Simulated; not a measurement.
# Cl4Hg2S4, a composed functional: a self-consistent calculation at fixed positions

Program: an electronic-structure code (development build), plane waves with its own PAW datasets. The cell is a known structure type with other elements put in, at an estimated volume, with no exact symmetry. It was generated, and needn't be a real material.

## Input

Lengths are in Å, energies in eV and positions fractional. Keys for the starting density, mixing and convergence are left out.

```yaml
crystal:
  lattice:
    - [6.53089352, -0.00730697, -0.19748698]
    - [3.27190017, -5.86349151, -0.05317526]
    - [2.6984619, 0.04852427, -6.35536599]
  atoms:
    - { symbol: Cl, position: [0.431336, 0.592486, 0.233152] }
    - { symbol: Cl, position: [0.994373, 0.578727, 0.763977] }
    - { symbol: Cl, position: [0.556443, 0.416583, 0.778497] }
    - { symbol: Cl, position: [0.029816, 0.408037, 0.221274] }
    - { symbol: Hg, position: [0.136937, 0.748691, 0.996275] }
    - { symbol: Hg, position: [0.881022, 0.257378, 0.993621] }
    - { symbol: S, position: [0.858197, 0.013258, 0.326064] }
    - { symbol: S, position: [0.151208, 0.998266, 0.677601] }
    - { symbol: S, position: [0.653661, 0.979935, 0.152581] }
    - { symbol: S, position: [0.354532, 0.011478, 0.859433] }
kpoints:
  mp_grid: { grid: [4, 3, 3], shift: [0.0, 0.0, 0.0] }
magnetization:
  spin_polarized: false
scf:
  occupations: { method: fermi_dirac }
  lower_state_search: "off"
hamiltonian:
  pseudopotentials: { kind: paw }
  xc: { exchange: r2scan, correlation: pbesol }
basis:
  ecutwfc: 500
```

## Result

- Free energy: -35660.9725 eV per cell, -3566.0973 eV per atom (its zero depends on the PAW datasets)
- Energy extrapolated to zero smearing: -35660.7759 eV per cell
- Valence electrons: 92
- k-points at the start of the run: 19
- Spin: not polarised

Electrons near each atom are the smooth valence density's integral over a sphere (radii in Å: Cl 1.28, Hg 1.40, S 1.32). The spheres may overlap, only waves up to 11 Å⁻¹ are summed, and the values aren't ionic charges.

| Atom | Electrons |
|---|---|
| Cl 1 | 6.16 |
| Cl 2 | 6.18 |
| Cl 3 | 6.19 |
| Cl 4 | 6.17 |
| Hg 5 | 18.63 |
| Hg 6 | 18.61 |
| S 7 | 5.13 |
| S 8 | 5.19 |
| S 9 | 5.08 |
| S 10 | 5.14 |

Long-wave Fourier components of the smooth valence density, as its integral over the cell times exp(-iG·r), in electrons:

| h k l | d, Å | Re | Im |
|---|---|---|---|
| 0 0 1 | 6.270 | 39.9 | 0.96 |
| 0 1 0 | 5.859 | -2.49 | -0.20 |
| 1 1 0 | 5.312 | 24.1 | -1.68 |
| 1 0 0 | 5.276 | 24.1 | -2.58 |
| 1 0 1 | 5.101 | 23.8 | -0.89 |
| 1 1 1 | 5.076 | 22.5 | -1.43 |
| 0 1 -1 | 4.316 | -2.57 | 0.33 |
| 0 1 1 | 4.247 | -1.17 | -0.71 |
| 1 1 -1 | 3.473 | 12.1 | -2.04 |
| 1 0 -1 | 3.444 | 11.3 | -1.79 |
| 1 0 2 | 3.300 | 16.2 | -0.46 |
| 1 1 2 | 3.278 | 16.7 | 0.76 |
| 1 2 0 | 3.276 | -21.0 | 1.49 |
| 2 1 1 | 3.261 | 20.5 | -2.76 |

This state isn't known to be the ground state.
